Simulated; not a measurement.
# S4F4Ce4, PBE: a self-consistent calculation at fixed positions

Program: an electronic-structure code (development build), plane waves with its own PAW datasets. The cell is a crystal's, with a point defect. It was generated, and needn't be a real material.

## Input

Lengths are in Å, energies in eV and positions fractional. Keys for the starting density, mixing and convergence are left out.

```yaml
crystal:
  lattice:
    - [8.022858, -0.326725, 0.19555]
    - [-0.163362, 3.933681, 0.044296]
    - [0.170122, 0.077072, 6.977599]
  atoms:
    - { symbol: S, position: [0.119869, 0.196423, 0.625802] }
    - { symbol: F, position: [0.622793, 0.242529, 0.625445] }
    - { symbol: S, position: [0.386244, 0.71511, 0.383958] }
    - { symbol: S, position: [0.878224, 0.724549, 0.330757] }
    - { symbol: Ce, position: [0.105401, 0.2092, 0.273629] }
    - { symbol: Ce, position: [0.655774, 0.267295, 0.255811] }
    - { symbol: Ce, position: [0.353933, 0.754331, 0.753496] }
    - { symbol: Ce, position: [0.904199, 0.791631, 0.770205] }
    - { symbol: F, position: [0.38709, 0.244579, 0.02083] }
    - { symbol: F, position: [0.881086, 0.276887, 0.977823] }
    - { symbol: S, position: [0.097164, 0.788746, 0.010488] }
    - { symbol: F, position: [0.602313, 0.725567, 0.990581] }
kpoints:
  mp_grid: { grid: [3, 5, 3], shift: [0.0, 0.5, 0.5] }
magnetization:
  spin_polarized: false
scf:
  occupations: { method: fermi_dirac }
  lower_state_search: "off"
hamiltonian:
  pseudopotentials: { kind: paw }
  xc: pbe
basis:
  ecutwfc: 420
```

## Result

- Free energy: -33162.0011 eV per cell, -2763.5001 eV per atom (its zero depends on the PAW datasets)
- Energy extrapolated to zero smearing: -33161.5567 eV per cell
- Valence electrons: 100
- k-points at the start of the run: 23
- Spin: not polarised

Electrons near each atom are the smooth valence density's integral over a sphere (radii in Å: S 1.32, F 0.96, Ce 1.40). The spheres may overlap, only waves up to 11 Å⁻¹ are summed, and the values aren't ionic charges.

| Atom | Electrons |
|---|---|
| S 1 | 5.69 |
| F 2 | 6.64 |
| S 3 | 5.41 |
| S 4 | 5.62 |
| Ce 5 | 9.57 |
| Ce 6 | 9.28 |
| Ce 7 | 9.32 |
| Ce 8 | 9.58 |
| F 9 | 6.66 |
| F 10 | 6.72 |
| S 11 | 5.80 |
| F 12 | 6.67 |

Long-wave Fourier components of the smooth valence density, as the integral over the cell of the density times exp(-iG·r), in electrons:

| h k l | d, Å | Re | Im |
|---|---|---|---|
| 1 0 0 | 7.995 | 2.28 | 2.18 |
| 0 0 1 | 6.970 | 10.0 | 0.49 |
| 1 0 1 | 5.389 | 2.46 | 1.32 |
| 1 0 -1 | 5.128 | -1.75 | 2.85 |
| 2 0 0 | 3.997 | 5.44 | 0.27 |
| 0 1 0 | 3.923 | 2.18 | -4.44 |
| 1 -1 0 | 3.643 | 1.03 | -3.11 |
| 2 0 1 | 3.545 | -6.39 | 8.10 |
| 0 0 2 | 3.485 | -3.28 | 1.20 |
| 0 1 1 | 3.456 | -11.9 | 4.19 |
| 1 1 0 | 3.412 | 6.92 | -2.98 |
| 2 0 -1 | 3.395 | 12.8 | 5.78 |
| 0 1 -1 | 3.382 | 9.47 | -0.82 |
| 1 0 2 | 3.255 | -6.47 | 5.28 |

This state isn't known to be the ground state. Spin polarisation was switched off, and a magnetic state may lie much lower.
